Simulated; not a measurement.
# RbNbO3, PBE with spin-orbit coupling: a self-consistent calculation at fixed positions

Program: an electronic-structure code (development build), plane waves with its own PAW datasets. The cell is strained, with displaced atoms. It was generated, and needn't be a real material.

## Input

Lengths are in Å, energies in eV and positions fractional. Keys for the starting density, mixing and convergence are left out.

```yaml
crystal:
  lattice:
    - [-4.099003, 0.001665, 0.000152]
    - [0.001102, -2.98834, 3.010269]
    - [-0.001325, 2.98724, 3.009177]
  atoms:
    - { symbol: Rb, position: [0.999499, 0.041691, 0.036163] }
    - { symbol: Nb, position: [0.532637, 0.525045, 0.529958], spin: 1, spin_axis: [-0.00031, 0.70452, 0.70969] }
    - { symbol: O, position: [0.013005, 0.558144, 0.589008] }
    - { symbol: O, position: [0.482778, 0.122094, 0.578481] }
    - { symbol: O, position: [0.493443, 0.514508, 0.056079] }
kpoints:
  mp_grid: { grid: [5, 4, 4], shift: [0.0, 0.5, 0.5] }
magnetization:
  noncollinear: true
  spin_orbit: true
scf:
  occupations: { method: fermi_dirac }
hamiltonian:
  pseudopotentials: { kind: paw_fr }
  xc: pbe
basis:
  ecutwfc: 420
```

## Result

- Free energy: -9527.6108 eV per cell, -1905.5222 eV per atom (its zero depends on the PAW datasets)
- Energy extrapolated to zero smearing: -9527.6108 eV per cell
- Valence electrons: 40
- k-points at the start of the run: 80
- Spin: spinor wavefunctions, with every site's spin moment under 0.01 μB

Electrons near each atom are the smooth valence density's integral over a sphere (radii in Å: Rb 1.40, Nb 1.40, O 0.95). The spheres may overlap, only waves up to 11 Å⁻¹ are summed, and the values aren't ionic charges.

| Atom | Electrons |
|---|---|
| Rb 1 | 7.53 |
| Nb 2 | 12.00 |
| O 3 | 5.68 |
| O 4 | 5.79 |
| O 5 | 5.65 |

Long-wave Fourier components of the smooth valence density, as the integral over the cell of the density times exp(-iG·r), in electrons:

| h k l | d, Å | Re | Im |
|---|---|---|---|
| 0 1 0 | 4.242 | -9.51 | -1.49 |
| 0 0 1 | 4.240 | -7.01 | 3.76 |
| 1 0 0 | 4.099 | -7.83 | 0.58 |
| 0 1 1 | 3.010 | 7.26 | -1.51 |
| 0 1 -1 | 2.988 | 6.48 | 1.02 |
| 1 -1 0 | 2.948 | 7.75 | -3.42 |
| 1 0 1 | 2.948 | 6.24 | -1.01 |
| 1 1 0 | 2.947 | 6.95 | 1.15 |
| 1 0 -1 | 2.946 | 6.04 | -0.48 |
| 1 1 1 | 2.426 | 5.28 | -6.93 |
| 1 -1 -1 | 2.426 | 4.13 | 9.11 |
| 1 -1 1 | 2.415 | 8.82 | 0.91 |
| 1 1 -1 | 2.413 | 9.01 | 1.69 |
| 0 2 0 | 2.121 | 11.5 | -8.45 |

This state isn't known to be the ground state.
